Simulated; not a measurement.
# Sr6N4Ge4, a composed functional: a self-consistent calculation at fixed positions

Program: an electronic-structure code (development build), plane waves with its own PAW datasets. The cell is a known structure type with other elements put in, at an estimated volume. It was generated, and needn't be a real material.

## Input

Lengths are in Å, energies in eV and positions fractional. Keys for the starting density, mixing and convergence are left out.

```yaml
crystal:
  lattice:
    - [9.357457, 0.0, 0.0]
    - [0.0, 3.936326, 0.0]
    - [-3.93905, 0.0, 9.036323]
  atoms:
    - { symbol: Sr, position: [0.0287, 0.25, 0.1739] }
    - { symbol: Sr, position: [0.9713, 0.75, 0.8261] }
    - { symbol: "N", position: [0.0715, 0.25, 0.6764] }
    - { symbol: "N", position: [0.9285, 0.75, 0.3236] }
    - { symbol: "N", position: [0.183, 0.25, 0.0003] }
    - { symbol: "N", position: [0.817, 0.75, 0.9997] }
    - { symbol: Ge, position: [0.2468, 0.25, 0.8472] }
    - { symbol: Ge, position: [0.7532, 0.75, 0.1528] }
    - { symbol: Ge, position: [0.4218, 0.25, 0.4455] }
    - { symbol: Ge, position: [0.5782, 0.75, 0.5545] }
    - { symbol: Sr, position: [0.6143, 0.25, 0.8558] }
    - { symbol: Sr, position: [0.3857, 0.75, 0.1442] }
    - { symbol: Sr, position: [0.8123, 0.25, 0.4416] }
    - { symbol: Sr, position: [0.1877, 0.75, 0.5584] }
kpoints:
  mp_grid: { grid: [2, 5, 2], shift: [0.0, 0.5, 0.0] }
magnetization:
  spin_polarized: false
scf:
  occupations: { method: fermi_dirac }
  lower_state_search: "off"
hamiltonian:
  pseudopotentials: { kind: paw }
  xc: { exchange: pbe, correlation: pbe }
basis:
  ecutwfc: 420
```

## Result

- Free energy: -39990.1345 eV per cell, -2856.4382 eV per atom (its zero depends on the PAW datasets)
- Energy extrapolated to zero smearing: -39990.0790 eV per cell
- Valence electrons: 136
- k-points at the start of the run: 12
- Spin: not polarised

Electrons near each atom are the smooth valence density's integral over a sphere (radii in Å: Sr 1.40, N 1.02, Ge 1.40). The spheres may overlap, only waves up to 11 Å⁻¹ are summed, and the values aren't ionic charges.

| Atom | Electrons |
|---|---|
| Sr 1 | 8.09 |
| Sr 2 | 8.09 |
| N 3 | 4.82 |
| N 4 | 4.82 |
| N 5 | 4.81 |
| N 6 | 4.81 |
| Ge 7 | 13.70 |
| Ge 8 | 13.70 |
| Ge 9 | 12.98 |
| Ge 10 | 12.98 |
| Sr 11 | 8.02 |
| Sr 12 | 8.02 |
| Sr 13 | 8.06 |
| Sr 14 | 8.06 |

Long-wave Fourier components of the smooth valence density, as its integral over the cell times exp(-iG·r), in electrons:

| h k l | d, Å | Re | Im |
|---|---|---|---|
| 0 0 1 | 9.036 | -1.94 | 0.00 |
| 1 0 0 | 8.578 | 0.69 | 0.00 |
| 1 0 -1 | 8.025 | 0.73 | 0.00 |
| 1 0 1 | 5.260 | 29.7 | 0.00 |
| 1 0 -2 | 4.882 | -25.6 | 0.00 |
| 2 0 -1 | 4.663 | -41.4 | 0.00 |
| 0 0 2 | 4.518 | 12.9 | 0.00 |
| 2 0 0 | 4.289 | -5.60 | 0.00 |
| 2 0 -2 | 4.013 | 8.91 | 0.00 |
| 0 1 1 | 3.609 | 11.9 | 0.00 |
| 0 1 -1 | 3.609 | -11.9 | 0.00 |
| 1 1 0 | 3.578 | -26.4 | 0.00 |
| 1 -1 0 | 3.578 | 26.4 | 0.00 |
| 1 1 -1 | 3.534 | -9.50 | 0.00 |

This state isn't known to be the ground state.
